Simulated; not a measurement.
# RbLuO2, PBE: a self-consistent calculation at fixed positions

Program: an electronic-structure code (development build), plane waves with its own PAW datasets. The cell is strained, with displaced atoms. It was generated, and needn't be a real material.

## Input

Lengths are in Å, energies in eV and positions fractional. Keys for the starting density, mixing and convergence are left out.

```yaml
crystal:
  lattice:
    - [3.42771, 0.002588, -0.064926]
    - [-1.711614, 2.870055, 0.050225]
    - [-0.12339, -1.875723, 6.358614]
  atoms:
    - { symbol: Rb, position: [0.022763, 0.951953, 0.035752] }
    - { symbol: Lu, position: [0.50727, 0.01446, 0.480907] }
    - { symbol: O, position: [0.244442, 0.367927, 0.615506] }
    - { symbol: O, position: [0.761083, 0.548744, 0.319358] }
kpoints:
  mp_grid: { grid: [6, 6, 3], shift: [0.0, 0.0, 0.5] }
magnetization:
  spin_polarized: false
scf:
  occupations: { method: fermi_dirac }
  lower_state_search: "off"
hamiltonian:
  pseudopotentials: { kind: paw }
  xc: pbe
basis:
  ecutwfc: 420
```

## Result

- Free energy: -19138.8943 eV per cell, -4784.7236 eV per atom (its zero depends on the PAW datasets)
- Energy extrapolated to zero smearing: -19138.8943 eV per cell
- Valence electrons: 46
- k-points at the start of the run: 56
- Spin: not polarised

Electrons near each atom are the smooth valence density's integral over a sphere (radii in Å: Rb 1.40, Lu 1.40, O 0.95). The spheres may overlap, only waves up to 11 Å⁻¹ are summed, and the values aren't ionic charges.

| Atom | Electrons |
|---|---|
| Rb 1 | 7.58 |
| Lu 2 | 23.58 |
| O 3 | 5.79 |
| O 4 | 5.78 |

Long-wave Fourier components of the smooth valence density, as its integral over the cell times exp(-iG·r), in electrons:

| h k l | d, Å | Re | Im |
|---|---|---|---|
| 0 0 1 | 6.367 | -22.1 | -5.72 |
| 0 0 2 | 3.183 | 18.8 | 1.23 |
| 1 -1 0 | 2.923 | -8.98 | -3.74 |
| 1 0 0 | 2.899 | -12.5 | 0.21 |
| 1 0 -1 | 2.835 | 13.1 | -0.84 |
| 0 1 -1 | 2.834 | -12.3 | 5.44 |
| 1 -1 1 | 2.779 | 10.6 | 1.04 |
| 0 1 0 | 2.759 | 12.8 | -2.26 |
| 1 -1 -1 | 2.548 | 21.6 | -3.48 |
| 1 0 1 | 2.477 | 24.1 | 1.19 |
| 0 1 -2 | 2.447 | 22.4 | -3.72 |
| 1 0 -2 | 2.362 | -5.00 | 2.05 |
| 0 1 1 | 2.309 | -5.69 | 2.86 |
| 1 -1 2 | 2.287 | -7.13 | -5.38 |

This state isn't known to be the ground state.
